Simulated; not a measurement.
# Al11Mn4, PBE: a self-consistent calculation at fixed positions

Program: an electronic-structure code (development build), plane waves with its own PAW datasets. The cell is a slab in vacuum. It was generated, and needn't be a real material.

## Input

Lengths are in Å, energies in eV and positions fractional. Keys for the starting density, mixing and convergence are left out.

```yaml
crystal:
  lattice:
    - [8.684738, 0.0, 0.0]
    - [-1.442853, -4.881971, 0.0]
    - [0.0, 0.0, 21.16501815]
  atoms:
    - { symbol: Al, position: [0.362872, 0.530293, 0.59839392] }
    - { symbol: Al, position: [0.634714, 0.154156, 0.52388196] }
    - { symbol: Al, position: [0.989734, 0.835736, 0.55371034] }
    - { symbol: Al, position: [0.109548, 0.818564, 0.44292571] }
    - { symbol: Al, position: [0.85849, 0.070508, 0.44884833] }
    - { symbol: Mn, position: [0.412823, 0.764251, 0.49521284] }
    - { symbol: Mn, position: [0.606953, 0.135337, 0.40160608] }
    - { symbol: Al, position: [0.330824, 0.986596, 0.58035005] }
    - { symbol: Al, position: [0.700941, 0.716471, 0.55431482] }
    - { symbol: Al, position: [0.118732, 0.416745, 0.52138332] }
    - { symbol: Al, position: [0.875666, 0.30451, 0.59328762] }
    - { symbol: Mn, position: [0.139411, 0.341902, 0.41243558] }
    - { symbol: Mn, position: [0.868086, 0.481146, 0.48134441] }
    - { symbol: Al, position: [0.368208, 0.261882, 0.4700029] }
    - { symbol: Al, position: [0.658824, 0.661553, 0.42053941] }
kpoints:
  mp_grid: { grid: [2, 4, 1], shift: [0.0, 0.5, 0.0] }
magnetization:
  spin_polarized: false
scf:
  occupations: { method: gaussian, width: 0.0194 }
  lower_state_search: "off"
hamiltonian:
  pseudopotentials: { kind: paw }
  xc: pbe
efield:
  axis: 3
  dipole_correction: true
basis:
  ecutwfc: 420
```

## Result

- Free energy: -21496.6990 eV per cell, -1433.1133 eV per atom (its zero depends on the PAW datasets)
- Energy extrapolated to zero smearing: -21496.6974 eV per cell
- Valence electrons: 93
- k-points at the start of the run: 4
- Spin: not polarised

Electrons near each atom are the smooth valence density's integral over a sphere (radii in Å: Al 1.40, Mn 1.40). The spheres may overlap, only waves up to 11 Å⁻¹ are summed, and the values aren't ionic charges.

| Atom | Electrons |
|---|---|
| Al 1 | 2.09 |
| Al 2 | 2.49 |
| Al 3 | 2.30 |
| Al 4 | 2.22 |
| Al 5 | 2.58 |
| Mn 6 | 14.70 |
| Mn 7 | 14.27 |
| Al 8 | 2.18 |
| Al 9 | 2.16 |
| Al 10 | 2.48 |
| Al 11 | 2.07 |
| Mn 12 | 14.41 |
| Mn 13 | 15.09 |
| Al 14 | 2.27 |
| Al 15 | 2.17 |

Long-wave Fourier components of the smooth valence density, as the integral over the cell of the density times exp(-iG·r), in electrons:

| h k l | d, Å | Re | Im |
|---|---|---|---|
| 0 0 1 | 21.165 | -83.9 | -15.0 |
| 0 0 2 | 10.582 | 60.5 | 25.5 |
| 1 0 0 | 8.329 | -3.20 | 2.03 |
| 1 0 1 | 7.750 | 3.93 | -1.14 |
| 1 0 -1 | 7.750 | 1.12 | -2.57 |
| 0 0 3 | 7.055 | -32.2 | -28.5 |
| 1 0 2 | 6.545 | -2.95 | 0.89 |
| 1 0 -2 | 6.545 | 0.99 | 2.01 |
| 1 0 3 | 5.383 | 1.11 | -1.97 |
| 1 0 -3 | 5.383 | -1.89 | -0.32 |
| 0 0 4 | 5.291 | 8.93 | 23.7 |
| 0 1 0 | 4.882 | -9.57 | -8.80 |
| 1 -1 0 | 4.855 | -24.6 | 11.9 |
| 0 1 1 | 4.757 | -0.42 | 5.30 |

This state isn't known to be the ground state. Spin polarisation was switched off, and a magnetic state may lie much lower.
